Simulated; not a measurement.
# Sn2Zr6, PBE: a self-consistent calculation at fixed positions

Program: an electronic-structure code (development build), plane waves with its own PAW datasets. The cell is strained, with displaced atoms. It was generated, and needn't be a real material.

## Input

Lengths are in Å, energies in eV and positions fractional. Keys for the starting density, mixing and convergence are left out.

```yaml
crystal:
  lattice:
    - [5.699799, -0.017565, 0.033567]
    - [-0.017565, 5.654974, 0.011527]
    - [0.033567, 0.011527, 5.70054]
  atoms:
    - { symbol: Sn, position: [0.007833, 0.998151, 0.012319] }
    - { symbol: Sn, position: [0.496444, 0.488038, 0.505709] }
    - { symbol: Zr, position: [0.250635, 0.992005, 0.51075] }
    - { symbol: Zr, position: [0.484678, 0.745521, 0.986266] }
    - { symbol: Zr, position: [0.73153, 0.002059, 0.489459] }
    - { symbol: Zr, position: [0.509293, 0.241789, 0.005495] }
    - { symbol: Zr, position: [0.994465, 0.49284, 0.73586] }
    - { symbol: Zr, position: [0.994196, 0.485653, 0.248935] }
kpoints:
  mp_grid: { grid: [3, 3, 3], shift: [0.5, 0.5, 0.0] }
magnetization:
  spin_polarized: false
scf:
  occupations: { method: fermi_dirac }
  lower_state_search: "off"
hamiltonian:
  pseudopotentials: { kind: paw }
  xc: pbe
basis:
  ecutwfc: 420
```

## Result

- Free energy: -37154.3229 eV per cell, -4644.2904 eV per atom (its zero depends on the PAW datasets)
- Energy extrapolated to zero smearing: -37154.1365 eV per cell
- Valence electrons: 100
- k-points at the start of the run: 14
- Spin: not polarised

Electrons near each atom are the smooth valence density's integral over a sphere (radii in Å: Sn 1.40, Zr 1.40). The spheres may overlap, only waves up to 11 Å⁻¹ are summed, and the values aren't ionic charges.

| Atom | Electrons |
|---|---|
| Sn 1 | 12.39 |
| Sn 2 | 12.41 |
| Zr 3 | 10.09 |
| Zr 4 | 10.08 |
| Zr 5 | 10.09 |
| Zr 6 | 10.09 |
| Zr 7 | 10.07 |
| Zr 8 | 10.07 |

Long-wave Fourier components of the smooth valence density, as its integral over the cell times exp(-iG·r), in electrons:

| h k l | d, Å | Re | Im |
|---|---|---|---|
| 0 0 1 | 5.700 | -0.82 | -0.01 |
| 1 0 0 | 5.699 | -1.12 | -0.59 |
| 0 1 0 | 5.655 | 0.31 | -1.70 |
| 1 0 1 | 4.054 | 5.89 | -2.09 |
| 1 -1 0 | 4.027 | 1.52 | -0.68 |
| 0 1 1 | 4.023 | 3.92 | -0.58 |
| 1 0 -1 | 4.007 | 3.62 | 0.99 |
| 0 1 -1 | 4.006 | 6.55 | 1.76 |
| 1 1 0 | 4.002 | 5.05 | -1.00 |
| 1 -1 1 | 3.297 | 0.89 | -0.37 |
| 1 1 1 | 3.293 | 3.08 | -1.29 |
| 1 -1 -1 | 3.281 | 0.20 | 0.30 |
| 1 1 -1 | 3.258 | 0.48 | -0.80 |
| 0 0 2 | 2.850 | 26.7 | -2.23 |

This state isn't known to be the ground state.
